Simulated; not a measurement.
# O3Se2Co2La2, PBE: a self-consistent calculation at fixed positions

Program: an electronic-structure code (development build), plane waves with its own PAW datasets. The cell matches entry 4102406 of the Crystallography Open Database, at 1.019 times its volume per atom.

## Input

Lengths are in Å, energies in eV and positions fractional. Keys for the starting density, mixing and convergence are left out.

```yaml
crystal:
  lattice:
    - [-2.04790659, 2.0478764, 9.26859264]
    - [2.04790659, -2.0478764, 9.26859264]
    - [2.04790659, 2.0478764, -9.26859264]
  atoms:
    - { symbol: O, position: [0.25, 0.75, 0.5] }
    - { symbol: O, position: [0.75, 0.25, 0.5] }
    - { symbol: O, position: [0.5, 0.5, 0.0] }
    - { symbol: Se, position: [0.09533, 0.09533, 0.0] }
    - { symbol: Se, position: [0.90467, 0.90467, 0.0] }
    - { symbol: Co, position: [0.0, 0.5, 0.5], spin: 3.0 }
    - { symbol: Co, position: [0.5, 0.0, 0.5], spin: 3.0 }
    - { symbol: La, position: [0.6837, 0.6837, 0.0] }
    - { symbol: La, position: [0.3163, 0.3163, 0.0] }
kpoints:
  mp_grid: { grid: [5, 5, 6], shift: [0.5, 0.5, 0.0] }
magnetization:
  spin_polarized: true
scf:
  occupations: { method: cold, width: 0.0392 }
hamiltonian:
  pseudopotentials: { kind: paw }
  xc: pbe
basis:
  ecutwfc: 420
```

## Result

- Free energy: -35402.2357 eV per cell, -3933.5817 eV per atom (its zero depends on the PAW datasets)
- Energy extrapolated to zero smearing: -35402.2355 eV per cell
- Valence electrons: 106
- k-points at the start of the run: 76
- Spin: collinear
- Total spin moment of the cell: about 6.0 μB

Electrons near each atom are the smooth valence density's integral over a sphere (radii in Å: O 0.95, Se 1.40, Co 1.39, La 1.40). The spheres may overlap, only waves up to 11 Å⁻¹ are summed, and the values aren't ionic charges. The spin moments are the program's own, from other spheres that don't overlap.

| Atom | Electrons | Spin moment, μB |
|---|---|---|
| O 1 | 5.70 | 0.02 |
| O 2 | 5.70 | 0.02 |
| O 3 | 5.62 | 0.37 |
| Se 4 | 15.09 | 0.21 |
| Se 5 | 15.09 | 0.21 |
| Co 6 | 16.32 | 2.32 |
| Co 7 | 16.32 | 2.32 |
| La 8 | 8.24 | 0.02 |
| La 9 | 8.24 | 0.02 |

Long-wave Fourier components of the smooth valence density, as its integral over the cell times exp(-iG·r), in electrons:

| h k l | d, Å | Re | Im |
|---|---|---|---|
| 1 1 -1 | 9.269 | 24.9 | 0.00 |
| 2 2 -2 | 4.634 | 24.5 | 0.00 |
| 0 1 0 | 3.999 | 11.1 | 0.00 |
| 1 0 -1 | 3.999 | 11.1 | 0.00 |
| 0 1 -1 | 3.999 | 11.1 | 0.00 |
| 1 0 0 | 3.999 | 11.1 | 0.00 |
| 1 2 -1 | 3.414 | -0.76 | 0.00 |
| 2 1 -2 | 3.414 | -0.76 | 0.00 |
| 1 2 -2 | 3.414 | -0.76 | 0.00 |
| 2 1 -1 | 3.414 | -0.76 | 0.00 |
| 3 3 -3 | 3.090 | 7.29 | 0.00 |
| 0 0 1 | 2.896 | -0.21 | 0.00 |
| 1 -1 0 | 2.896 | -0.21 | 0.00 |
| 0 2 -1 | 2.764 | -8.29 | 0.00 |

This state isn't known to be the ground state.
